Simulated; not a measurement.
# Tl3S3As, a composed functional: a self-consistent calculation at fixed positions

Program: an electronic-structure code (development build), plane waves with its own PAW datasets. The cell is a known structure type with other elements put in, then strained and with its atoms displaced. It was generated, and needn't be a real material.

## Input

Lengths are in Å, energies in eV and positions fractional. Keys for the starting density, mixing and convergence are left out.

```yaml
crystal:
  lattice:
    - [4.7776, 2.783082, 2.308284]
    - [-4.78816, 2.794984, 2.315983]
    - [0.005027, -5.574124, 2.307371]
  atoms:
    - { symbol: Tl, position: [0.194453, 0.212562, 0.578345] }
    - { symbol: Tl, position: [0.575856, 0.195058, 0.21731] }
    - { symbol: Tl, position: [0.195495, 0.596827, 0.192061] }
    - { symbol: S, position: [0.63172, 0.646568, 0.033582] }
    - { symbol: S, position: [0.05092, 0.673041, 0.665969] }
    - { symbol: S, position: [0.666063, 0.038603, 0.660866] }
    - { symbol: As, position: [0.736186, 0.749762, 0.738943] }
kpoints:
  mp_grid: { grid: [2, 2, 2], shift: [0, 0, 0] }
magnetization:
  spin_polarized: false
scf:
  occupations: { method: fermi_dirac }
hamiltonian:
  pseudopotentials: { kind: paw }
  xc: { preset: r2scan0, exx: 0.155 }
basis:
  ecutwfc: 500
```

## Result

The hybrid ran on the mesh above. Its free energy and density were then corrected to a 4×4×4 mesh, by adding the change that an r2SCAN run showed between the two meshes.

- Free energy: -41952.6883 eV per cell, -5993.2412 eV per atom (its zero depends on the PAW datasets)
- Valence electrons: 72
- k-points at the start of the run: 8
- Spin: not polarised

Electrons near each atom are the smooth valence density's integral over a sphere (radii in Å: Tl 1.40, S 1.32, As 1.40). The spheres may overlap, only waves up to 11 Å⁻¹ are summed, and the values aren't ionic charges.

| Atom | Electrons |
|---|---|
| Tl 1 | 11.17 |
| Tl 2 | 11.16 |
| Tl 3 | 11.17 |
| S 4 | 5.30 |
| S 5 | 5.33 |
| S 6 | 5.48 |
| As 7 | 14.55 |

Long-wave Fourier components of the smooth valence density, as its integral over the cell times exp(-iG·r), in electrons:

| h k l | d, Å | Re | Im |
|---|---|---|---|
| 0 0 1 | 5.334 | -4.55 | 5.03 |
| 0 1 0 | 5.329 | -3.13 | 5.82 |
| 1 0 0 | 5.317 | -4.41 | 4.19 |
| 0 1 -1 | 4.822 | 5.36 | 1.94 |
| 1 0 -1 | 4.812 | 6.22 | -1.57 |
| 1 -1 0 | 4.783 | 5.12 | 1.69 |
| 1 1 -1 | 3.582 | -4.17 | 20.1 |
| 1 -1 1 | 3.562 | -8.20 | 21.7 |
| 1 -1 -1 | 3.560 | -3.54 | -22.0 |
| 1 1 0 | 3.203 | -15.3 | 12.1 |
| 0 1 1 | 3.199 | -16.6 | 12.5 |
| 1 0 1 | 3.197 | -16.2 | 10.7 |
| 0 1 -2 | 2.874 | 2.79 | -10.1 |
| 0 2 -1 | 2.871 | 10.7 | 7.62 |

This state isn't known to be the ground state.
